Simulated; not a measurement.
# Sn2LaNi2, a composed functional +U: a self-consistent calculation at fixed positions

Program: an electronic-structure code (development build), plane waves with its own PAW datasets. The cell is disordered. It was generated, and needn't be a real material.

## Input

Lengths are in Å, energies in eV and positions fractional. Keys for the starting density, mixing and convergence are left out.

```yaml
crystal:
  lattice:
    - [5.366575, -0.712255, 0.090753]
    - [-0.485683, 4.360073, 0.126194]
    - [0.869364, 0.047856, 4.774484]
  atoms:
    - { symbol: Sn, position: [0.646735, 0.839982, 0.393919] }
    - { symbol: Sn, position: [0.704911, 0.641312, 0.879793] }
    - { symbol: La, position: [0.063777, 0.462141, 0.236344] }
    - { symbol: Ni, position: [0.443862, 0.07404, 0.036771] }
    - { symbol: Ni, position: [0.411914, 0.266213, 0.568886] }
kpoints:
  mp_grid: { grid: [4, 4, 4], shift: [0.0, 0.5, 0.5] }
magnetization:
  spin_polarized: false
scf:
  occupations: { method: cold, width: 0.0481 }
  lower_state_search: "off"
hamiltonian:
  pseudopotentials: { kind: paw }
  xc: { exchange: r2scan, correlation: pbe }
  hubbard:
    projectors: all-electron-ortho-atomic
    sites: [{ species: Ni, l: d, u_eff: 1.38 }]
basis:
  ecutwfc: 500
```

## Result

- Free energy: -30027.8602 eV per cell, -6005.5720 eV per atom (its zero depends on the PAW datasets)
- Energy extrapolated to zero smearing: -30027.8600 eV per cell
- Valence electrons: 75
- k-points at the start of the run: 32
- Spin: not polarised

Electrons near each atom are the smooth valence density's integral over a sphere (radii in Å: Sn 1.40, La 1.40, Ni 1.38). The spheres may overlap, only waves up to 11 Å⁻¹ are summed, and the values aren't ionic charges.

| Atom | Electrons |
|---|---|
| Sn 1 | 12.67 |
| Sn 2 | 12.52 |
| La 3 | 8.23 |
| Ni 4 | 17.72 |
| Ni 5 | 17.62 |

Eigenvalues of the Hubbard occupation matrices (for one spin):

- Ni 4 3d: 0.86 0.89 0.90 0.91 0.94
- Ni 5 3d: 0.85 0.88 0.91 0.93 0.93

Long-wave Fourier components of the smooth valence density, as its integral over the cell times exp(-iG·r), in electrons:

| h k l | d, Å | Re | Im |
|---|---|---|---|
| 1 0 0 | 5.147 | -32.3 | 2.83 |
| 0 0 1 | 4.751 | 1.02 | -3.21 |
| 0 1 0 | 4.251 | 5.25 | -7.10 |
| 1 0 1 | 3.909 | -0.71 | -2.96 |
| 1 -1 0 | 3.769 | 6.76 | -14.4 |
| 0 1 1 | 3.280 | 8.87 | -0.16 |
| 1 0 -1 | 3.184 | 1.83 | 6.83 |
| 1 -1 1 | 3.089 | -2.07 | 4.23 |
| 0 1 -1 | 3.067 | 2.34 | 11.4 |
| 1 1 0 | 2.939 | -35.6 | 7.15 |
| 1 -1 -1 | 2.833 | -24.3 | -19.1 |
| 1 1 1 | 2.704 | -5.24 | -7.58 |
| 2 0 0 | 2.573 | 9.41 | 6.90 |
| 2 -1 0 | 2.492 | -13.8 | 22.8 |

This state isn't known to be the ground state.
